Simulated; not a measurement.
# YBaFe2O5Sc4Au2, PBE: a self-consistent calculation at fixed positions

Program: an electronic-structure code (development build), plane waves with its own PAW datasets. The cell is a stack of two films. It was generated, and needn't be a real material.

## Input

Lengths are in Å, energies in eV and positions fractional. Keys for the starting density, mixing and convergence are left out.

```yaml
crystal:
  lattice:
    - [3.956889, 0.004969, 0.007725]
    - [-0.004978, -3.952576, 0.005229]
    - [0.030465, -0.020585, 15.638833]
  atoms:
    - { symbol: "Y", position: [0.668306, 0.307948, 0.175482] }
    - { symbol: Ba, position: [0.664987, 0.318141, 0.412735] }
    - { symbol: Fe, position: [0.153801, 0.792465, 0.064709] }
    - { symbol: Fe, position: [0.179478, 0.829916, 0.294686] }
    - { symbol: O, position: [0.188883, 0.788266, 0.409166] }
    - { symbol: O, position: [0.645215, 0.784541, 0.0876] }
    - { symbol: O, position: [0.658233, 0.782001, 0.253567] }
    - { symbol: O, position: [0.176172, 0.287831, 0.084661] }
    - { symbol: O, position: [0.201823, 0.299783, 0.264952] }
    - { symbol: Sc, position: [0.76067, 0.967188, 0.726969] }
    - { symbol: Sc, position: [0.262692, 0.466407, 0.730039] }
    - { symbol: Sc, position: [0.776598, 0.481321, 0.891308] }
    - { symbol: Sc, position: [0.297619, 0.975021, 0.556006] }
    - { symbol: Au, position: [0.780594, 0.513137, 0.593384] }
    - { symbol: Au, position: [0.290453, 0.026074, 0.86786] }
kpoints:
  mp_grid: { grid: [5, 5, 2], shift: [0.0, 0.0, 0.0] }
magnetization:
  spin_polarized: false
scf:
  occupations: { method: fermi_dirac }
  lower_state_search: "off"
hamiltonian:
  pseudopotentials: { kind: paw }
  xc: pbe
basis:
  ecutwfc: 420
```

## Result

- Free energy: -56443.4181 eV per cell, -3762.8945 eV per atom (its zero depends on the PAW datasets)
- Energy extrapolated to zero smearing: -56443.0842 eV per cell
- Valence electrons: 165
- k-points at the start of the run: 26
- Spin: not polarised

Electrons near each atom are the smooth valence density's integral over a sphere (radii in Å: Y 1.40, Ba 1.40, Fe 1.40, O 0.95, Sc 1.40, Au 1.40). The spheres may overlap, only waves up to 11 Å⁻¹ are summed, and the values aren't ionic charges.

| Atom | Electrons |
|---|---|
| Y 1 | 8.94 |
| Ba 2 | 7.47 |
| Fe 3 | 15.76 |
| Fe 4 | 16.29 |
| O 5 | 5.66 |
| O 6 | 5.62 |
| O 7 | 5.64 |
| O 8 | 5.61 |
| O 9 | 5.66 |
| Sc 10 | 9.78 |
| Sc 11 | 9.78 |
| Sc 12 | 9.49 |
| Sc 13 | 9.58 |
| Au 14 | 18.06 |
| Au 15 | 17.97 |

Long-wave Fourier components of the smooth valence density, as its integral over the cell times exp(-iG·r), in electrons:

| h k l | d, Å | Re | Im |
|---|---|---|---|
| 0 0 1 | 15.639 | 3.70 | -1.24 |
| 0 0 2 | 7.819 | -12.3 | -7.67 |
| 0 0 3 | 5.213 | -1.27 | 9.79 |
| 1 0 0 | 3.957 | 4.70 | -17.3 |
| 0 1 0 | 3.953 | 5.42 | 17.0 |
| 0 0 4 | 3.910 | -15.8 | -30.2 |
| 1 0 1 | 3.840 | -8.97 | -16.2 |
| 0 1 1 | 3.834 | 20.9 | -2.74 |
| 1 0 -1 | 3.832 | 12.8 | -7.55 |
| 0 1 -1 | 3.830 | -2.69 | 4.82 |
| 1 0 2 | 3.536 | 20.6 | -0.74 |
| 0 1 2 | 3.531 | -0.63 | 19.0 |
| 1 0 -2 | 3.525 | -14.9 | 3.97 |
| 0 1 -2 | 3.524 | -6.63 | -11.5 |

This state isn't known to be the ground state.
